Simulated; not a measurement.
# Sr2Si2BaGaHSn, a composed functional: a self-consistent calculation at fixed positions

Program: an electronic-structure code (development build), plane waves with its own PAW datasets. The cell is a stack of two films. It was generated, and needn't be a real material.

## Input

Lengths are in Å, energies in eV and positions fractional. Keys for the starting density, mixing and convergence are left out.

```yaml
crystal:
  lattice:
    - [5.840118, -0.035976, 0.062592]
    - [-0.027003, 4.27789, -0.006241]
    - [0.095962, -0.012748, 8.82477]
  atoms:
    - { symbol: Sr, position: [0.559271, 0.855022, 0.083267] }
    - { symbol: Sr, position: [0.069448, 0.335537, 0.215871] }
    - { symbol: Si, position: [0.349997, 0.809854, 0.448235] }
    - { symbol: Si, position: [0.644826, 0.365196, 0.343463] }
    - { symbol: Ba, position: [0.437559, 0.572605, 0.754522] }
    - { symbol: Ga, position: [0.9785, 0.095407, 0.906152] }
    - { symbol: H, position: [0.311208, 0.091373, 0.880466] }
    - { symbol: Sn, position: [0.907644, 0.122638, 0.572397] }
kpoints:
  mp_grid: { grid: [3, 4, 2], shift: [0.5, 0.5, 0.5] }
magnetization:
  spin_polarized: false
scf:
  occupations: { method: methfessel_paxton, width: 0.0172 }
  lower_state_search: "off"
hamiltonian:
  pseudopotentials: { kind: paw }
  xc: { exchange: r2scan, correlation: pbesol }
basis:
  ecutwfc: 500
```

## Result

- Free energy: -24239.7194 eV per cell, -3029.9649 eV per atom (its zero depends on the PAW datasets)
- Energy extrapolated to zero smearing: -24239.7193 eV per cell
- Valence electrons: 66
- k-points at the start of the run: 12
- Spin: not polarised

Electrons near each atom are the smooth valence density's integral over a sphere (radii in Å: Sr 1.40, Si 1.40, Ba 1.40, Ga 1.40, H 0.66, Sn 1.40). The spheres may overlap, only waves up to 11 Å⁻¹ are summed, and the values aren't ionic charges.

| Atom | Electrons |
|---|---|
| Sr 1 | 8.10 |
| Sr 2 | 8.13 |
| Si 3 | 3.00 |
| Si 4 | 3.13 |
| Ba 5 | 7.44 |
| Ga 6 | 11.86 |
| H 7 | 0.66 |
| Sn 8 | 12.11 |

Long-wave Fourier components of the smooth valence density, as its integral over the cell times exp(-iG·r), in electrons:

| h k l | d, Å | Re | Im |
|---|---|---|---|
| 0 0 1 | 8.823 | 3.80 | 4.65 |
| 1 0 0 | 5.839 | 10.8 | 3.99 |
| 1 0 1 | 4.918 | -2.67 | 0.60 |
| 1 0 -1 | 4.822 | -0.39 | -5.37 |
| 0 0 2 | 4.412 | 3.14 | -2.14 |
| 0 1 0 | 4.278 | 12.0 | -11.4 |
| 0 1 -1 | 3.853 | 2.60 | -2.78 |
| 0 1 1 | 3.845 | 4.66 | 8.86 |
| 1 0 2 | 3.557 | 9.33 | 10.2 |
| 1 0 -2 | 3.484 | 1.29 | 3.40 |
| 1 -1 0 | 3.471 | 8.18 | 27.3 |
| 1 1 0 | 3.430 | 14.5 | -13.9 |
| 1 -1 1 | 3.247 | 0.84 | 12.0 |
| 1 -1 -1 | 3.214 | 7.61 | -6.43 |

This state isn't known to be the ground state.
